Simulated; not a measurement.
# SnHgK2Se4, r2SCAN: a self-consistent calculation at fixed positions

Program: an electronic-structure code (development build), plane waves with its own PAW datasets. The cell is strained, with displaced atoms. It was generated, and needn't be a real material.

## Input

Lengths are in Å, energies in eV and positions fractional. Keys for the starting density, mixing and convergence are left out.

```yaml
crystal:
  lattice:
    - [-4.140522, 3.913592, 3.567078]
    - [3.982386, -3.892846, 3.359409]
    - [4.258828, 4.011152, -3.542994]
  atoms:
    - { symbol: Sn, position: [0.514522, 0.524811, 0.030771] }
    - { symbol: Hg, position: [0.028043, 0.0187, 0.017866] }
    - { symbol: K, position: [0.472127, 0.997505, 0.49875] }
    - { symbol: K, position: [0.010905, 0.475129, 0.493302] }
    - { symbol: Se, position: [0.539347, 0.559187, 0.649484] }
    - { symbol: Se, position: [0.439013, 0.068235, 0.005694] }
    - { symbol: Se, position: [0.933479, 0.917692, 0.327539] }
    - { symbol: Se, position: [0.109084, 0.448921, 0.99033] }
kpoints:
  mp_grid: { grid: [4, 4, 3], shift: [0.5, 0.0, 0.5] }
magnetization:
  spin_polarized: false
scf:
  occupations: { method: fermi_dirac, width: 0.0411 }
  lower_state_search: "off"
hamiltonian:
  pseudopotentials: { kind: paw }
  xc: r2scan
total_charge: 2
basis:
  ecutwfc: 500
```

## Result

- Free energy: -44882.4190 eV per cell, -5610.3024 eV per atom (its zero depends on the PAW datasets)
- Energy extrapolated to zero smearing: -44882.3804 eV per cell
- Valence electrons: 114
- k-points at the start of the run: 24
- Spin: not polarised

Electrons near each atom are the smooth valence density's integral over a sphere (radii in Å: Sn 1.40, Hg 1.40, K 1.40, Se 1.40). The spheres may overlap, only waves up to 11 Å⁻¹ are summed, and the values aren't ionic charges.

| Atom | Electrons |
|---|---|
| Sn 1 | 12.17 |
| Hg 2 | 18.49 |
| K 3 | 7.80 |
| K 4 | 7.82 |
| Se 5 | 14.74 |
| Se 6 | 14.75 |
| Se 7 | 14.95 |
| Se 8 | 14.89 |

Long-wave Fourier components of the smooth valence density, as its integral over the cell times exp(-iG·r), in electrons:

| h k l | d, Å | Re | Im |
|---|---|---|---|
| 0 0 1 | 5.794 | 27.2 | -5.23 |
| 1 -1 0 | 5.626 | 25.1 | 2.25 |
| 1 0 -1 | 5.420 | 2.86 | 2.15 |
| 1 0 0 | 5.230 | 2.60 | -8.61 |
| 0 1 -1 | 5.194 | 4.97 | 6.26 |
| 0 1 0 | 5.183 | 4.27 | 0.53 |
| 1 -1 -1 | 4.116 | 11.6 | 4.87 |
| 1 -1 1 | 3.961 | 4.76 | -3.80 |
| 1 1 -1 | 3.461 | -11.8 | 1.35 |
| 1 0 -2 | 3.313 | 1.34 | -39.8 |
| 2 -1 -1 | 3.258 | 10.1 | 31.6 |
| 0 1 -2 | 3.219 | 2.63 | -29.8 |
| 0 1 1 | 3.212 | 7.53 | -30.8 |
| 1 0 1 | 3.184 | 6.33 | -32.4 |

This state isn't known to be the ground state.
